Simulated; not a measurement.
# Ni4Lu2, a composed functional: a self-consistent calculation at fixed positions

Program: an electronic-structure code (development build), plane waves with its own PAW datasets. The cell is a known structure type with other elements put in, at an estimated volume. It was generated, and needn't be a real material.

## Input

Lengths are in Å, energies in eV and positions fractional. Keys for the starting density, mixing and convergence are left out.

```yaml
crystal:
  lattice:
    - [0.0, 3.647543, 3.647543]
    - [3.647543, 0.0, 3.647543]
    - [3.647543, 3.647543, 0.0]
  atoms:
    - { symbol: Ni, position: [0.625, 0.625, 0.625], spin: -2.0 }
    - { symbol: Ni, position: [0.125, 0.625, 0.625], spin: 2.0 }
    - { symbol: Ni, position: [0.625, 0.625, 0.125], spin: 2.0 }
    - { symbol: Ni, position: [0.625, 0.125, 0.625], spin: -2.0 }
    - { symbol: Lu, position: [0.0, 0.0, 0.0], spin: 0.0 }
    - { symbol: Lu, position: [0.25, 0.25, 0.25], spin: 0.0 }
kpoints:
  mp_grid: { grid: [4, 4, 4], shift: [0, 0, 0] }
magnetization:
  spin_polarized: true
scf:
  occupations: { method: fermi_dirac, width: 0.0335 }
hamiltonian:
  pseudopotentials: { kind: paw }
  xc:
    exchange: hjs_pbesol
    correlation: pbesol
    exx: { coeff: 0.249, omega: 0.297 }
basis:
  ecutwfc: 420
```

## Result

- Free energy: -52538.3331 eV per cell, -8756.3889 eV per atom (its zero depends on the PAW datasets)
- Energy extrapolated to zero smearing: -52538.3272 eV per cell
- Valence electrons: 122
- k-points at the start of the run: 18
- Spin: collinear
- Total spin moment of the cell: about -0.1 μB

Electrons near each atom are the smooth valence density's integral over a sphere (radii in Å: Ni 1.38, Lu 1.40). The spheres may overlap, only waves up to 11 Å⁻¹ are summed, and the values aren't ionic charges. The spin moments are the program's own, from other spheres that don't overlap.

| Atom | Electrons | Spin moment, μB |
|---|---|---|
| Ni 1 | 17.70 | 0.24 |
| Ni 2 | 17.70 | 0.24 |
| Ni 3 | 17.70 | 0.24 |
| Ni 4 | 17.70 | 0.24 |
| Lu 5 | 22.91 | -0.17 |
| Lu 6 | 22.91 | -0.17 |

Long-wave Fourier components of the smooth valence density, as its integral over the cell times exp(-iG·r), in electrons:

| h k l | d, Å | Re | Im |
|---|---|---|---|
| 0 0 1 | 4.212 | -1.87 | 1.87 |
| 0 1 0 | 4.212 | -1.87 | 1.87 |
| 1 0 0 | 4.212 | -1.87 | 1.87 |
| 1 1 1 | 4.212 | -1.87 | -1.87 |
| 0 1 -1 | 2.579 | 31.1 | 0.00 |
| 1 0 -1 | 2.579 | 31.1 | 0.00 |
| 1 1 2 | 2.579 | 31.1 | 0.00 |
| 1 2 1 | 2.579 | 31.1 | 0.00 |
| 1 -1 0 | 2.579 | 31.1 | 0.00 |
| 2 1 1 | 2.579 | 31.1 | 0.00 |
| 0 1 2 | 2.200 | 29.8 | 29.8 |
| 0 2 1 | 2.200 | 29.8 | 29.8 |
| 1 0 2 | 2.200 | 29.8 | 29.8 |
| 1 1 -1 | 2.200 | 29.8 | -29.8 |

This state isn't known to be the ground state.
